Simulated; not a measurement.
# SnSi3, HSE06: a self-consistent calculation at fixed positions

Program: an electronic-structure code (development build), plane waves with its own PAW datasets. The cell is a known structure type with other elements put in, at an estimated volume. It was generated, and needn't be a real material.

## Input

Lengths are in Å, energies in eV and positions fractional. Keys for the starting density, mixing and convergence are left out.

```yaml
crystal:
  lattice:
    - [4.200134, 0.0, 0.0]
    - [0.0, 4.200134, 0.0]
    - [0.0, 0.0, 4.200134]
  atoms:
    - { symbol: Sn, position: [0.0, 0.0, 0.0] }
    - { symbol: Si, position: [0.0, 0.5, 0.5] }
    - { symbol: Si, position: [0.5, 0.0, 0.5] }
    - { symbol: Si, position: [0.5, 0.5, 0.0] }
kpoints:
  mp_grid: { grid: [3, 3, 3], shift: [0, 0, 0] }
magnetization:
  spin_polarized: false
scf:
  occupations: { method: gaussian, width: 0.0669 }
hamiltonian:
  pseudopotentials: { kind: paw }
  xc: hse06
basis:
  ecutwfc: 420
```

## Result

The hybrid ran on the mesh above. Its free energy and density were then corrected to a 4×4×4 mesh, by adding the change that a PBE run showed between the two meshes.

- Free energy: -7934.0040 eV per cell, -1983.5010 eV per atom (its zero depends on the PAW datasets)
- Valence electrons: 26
- k-points at the start of the run: 4
- Spin: not polarised

Electrons near each atom are the smooth valence density's integral over a sphere (radii in Å: Sn 1.40, Si 1.40). The spheres may overlap, only waves up to 11 Å⁻¹ are summed, and the values aren't ionic charges.

| Atom | Electrons |
|---|---|
| Sn 1 | 12.23 |
| Si 2 | 3.04 |
| Si 3 | 3.04 |
| Si 4 | 3.04 |

Long-wave Fourier components of the smooth valence density, as its integral over the cell times exp(-iG·r), in electrons:

| h k l | d, Å | Re | Im |
|---|---|---|---|
| 0 0 1 | 4.200 | 8.22 | 0.00 |
| 0 1 0 | 4.200 | 8.22 | 0.00 |
| 1 0 0 | 4.200 | 8.22 | 0.00 |
| 0 1 1 | 2.970 | 7.04 | 0.00 |
| 0 1 -1 | 2.970 | 7.04 | 0.00 |
| 1 0 1 | 2.970 | 7.04 | 0.00 |
| 1 0 -1 | 2.970 | 7.04 | 0.00 |
| 1 1 0 | 2.970 | 7.04 | 0.00 |
| 1 -1 0 | 2.970 | 7.04 | 0.00 |
| 1 1 1 | 2.425 | 7.77 | 0.00 |
| 1 1 -1 | 2.425 | 7.77 | 0.00 |
| 1 -1 1 | 2.425 | 7.77 | 0.00 |
| 1 -1 -1 | 2.425 | 7.77 | 0.00 |
| 0 0 2 | 2.100 | 5.73 | 0.00 |

This state isn't known to be the ground state.
